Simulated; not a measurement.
# Pd3La, a composed functional: a self-consistent calculation at fixed positions

Program: an electronic-structure code (development build), plane waves with its own PAW datasets. The cell matches entry 1538082 of the Crystallography Open Database, at 1.028 times its volume per atom.

## Input

Lengths are in Å, energies in eV and positions fractional. Keys for the starting density, mixing and convergence are left out.

```yaml
crystal:
  lattice:
    - [4.273635, 0.0, 0.0]
    - [0.0, 4.273635, 0.0]
    - [0.0, 0.0, 4.273635]
  atoms:
    - { symbol: Pd, position: [0.0, 0.5, 0.5] }
    - { symbol: Pd, position: [0.5, 0.0, 0.5] }
    - { symbol: Pd, position: [0.5, 0.5, 0.0] }
    - { symbol: La, position: [0.0, 0.0, 0.0] }
kpoints:
  mp_grid: { grid: [4, 4, 4], shift: [0.0, 0.0, 0.0] }
magnetization:
  spin_polarized: false
scf:
  occupations: { method: fermi_dirac }
  lower_state_search: "off"
hamiltonian:
  pseudopotentials: { kind: paw }
  xc: { exchange: r2scan, correlation: pbesol }
basis:
  ecutwfc: 500
```

## Result

- Free energy: -27260.0792 eV per cell, -6815.0198 eV per atom (its zero depends on the PAW datasets)
- Energy extrapolated to zero smearing: -27260.0631 eV per cell
- Valence electrons: 65
- k-points at the start of the run: 10
- Spin: not polarised

Electrons near each atom are the smooth valence density's integral over a sphere (radii in Å: Pd 1.40, La 1.40). The spheres may overlap, only waves up to 11 Å⁻¹ are summed, and the values aren't ionic charges.

| Atom | Electrons |
|---|---|
| Pd 1 | 17.29 |
| Pd 2 | 17.29 |
| Pd 3 | 17.29 |
| La 4 | 8.32 |

Long-wave Fourier components of the smooth valence density, as its integral over the cell times exp(-iG·r), in electrons:

| h k l | d, Å | Re | Im |
|---|---|---|---|
| 0 0 1 | 4.274 | -8.10 | 0.00 |
| 0 1 0 | 4.274 | -8.10 | 0.00 |
| 1 0 0 | 4.274 | -8.10 | 0.00 |
| 0 1 1 | 3.022 | -7.73 | 0.00 |
| 0 1 -1 | 3.022 | -7.73 | 0.00 |
| 1 0 1 | 3.022 | -7.73 | 0.00 |
| 1 0 -1 | 3.022 | -7.73 | 0.00 |
| 1 1 0 | 3.022 | -7.73 | 0.00 |
| 1 -1 0 | 3.022 | -7.73 | 0.00 |
| 1 1 1 | 2.467 | 31.9 | 0.00 |
| 1 1 -1 | 2.467 | 31.9 | 0.00 |
| 1 -1 1 | 2.467 | 31.9 | 0.00 |
| 1 -1 -1 | 2.467 | 31.9 | 0.00 |
| 0 0 2 | 2.137 | 26.3 | 0.00 |

This state isn't known to be the ground state.
